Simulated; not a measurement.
# Pd3LuSb, r2SCAN: a self-consistent calculation at fixed positions

Program: an electronic-structure code (development build), plane waves with its own PAW datasets. The cell is a known structure type with other elements put in, at an estimated volume. It was generated, and needn't be a real material.

## Input

Lengths are in Å, energies in eV and positions fractional. Keys for the starting density, mixing and convergence are left out.

```yaml
crystal:
  lattice:
    - [4.480109, 0.0, 0.0]
    - [0.0, 4.480109, 0.0]
    - [0.0, 0.0, 4.480109]
  atoms:
    - { symbol: Pd, position: [0.0, 0.5, 0.5] }
    - { symbol: Pd, position: [0.5, 0.0, 0.5] }
    - { symbol: Pd, position: [0.5, 0.5, 0.0] }
    - { symbol: Lu, position: [0.0, 0.0, 0.0] }
    - { symbol: Sb, position: [0.5, 0.5, 0.5] }
kpoints:
  mp_grid: { grid: [4, 4, 4], shift: [0.5, 0.5, 0.5] }
magnetization:
  spin_polarized: false
scf:
  occupations: { method: cold, width: 0.05 }
  lower_state_search: "off"
hamiltonian:
  pseudopotentials: { kind: paw }
  xc: r2scan
basis:
  ecutwfc: 500
```

## Result

- Free energy: -42197.7630 eV per cell, -8439.5526 eV per atom (its zero depends on the PAW datasets)
- Energy extrapolated to zero smearing: -42197.7630 eV per cell
- Valence electrons: 94
- k-points at the start of the run: 4
- Spin: not polarised

Electrons near each atom are the smooth valence density's integral over a sphere (radii in Å: Pd 1.40, Lu 1.40, Sb 1.40). The spheres may overlap, only waves up to 11 Å⁻¹ are summed, and the values aren't ionic charges.

| Atom | Electrons |
|---|---|
| Pd 1 | 17.89 |
| Pd 2 | 17.89 |
| Pd 3 | 17.89 |
| Lu 4 | 22.59 |
| Sb 5 | 14.76 |

Long-wave Fourier components of the smooth valence density, as its integral over the cell times exp(-iG·r), in electrons:

| h k l | d, Å | Re | Im |
|---|---|---|---|
| 0 0 1 | 4.480 | -5.70 | 0.00 |
| 0 1 0 | 4.480 | -5.70 | 0.00 |
| 1 0 0 | 4.480 | -5.70 | 0.00 |
| 0 1 1 | 3.168 | 14.6 | 0.00 |
| 0 1 -1 | 3.168 | 14.6 | 0.00 |
| 1 0 1 | 3.168 | 14.6 | 0.00 |
| 1 0 -1 | 3.168 | 14.6 | 0.00 |
| 1 1 0 | 3.168 | 14.6 | 0.00 |
| 1 -1 0 | 3.168 | 14.6 | 0.00 |
| 1 1 1 | 2.587 | 38.4 | 0.00 |
| 1 1 -1 | 2.587 | 38.4 | 0.00 |
| 1 -1 1 | 2.587 | 38.4 | 0.00 |
| 1 -1 -1 | 2.587 | 38.4 | 0.00 |
| 0 0 2 | 2.240 | 46.7 | 0.00 |

This state isn't known to be the ground state.
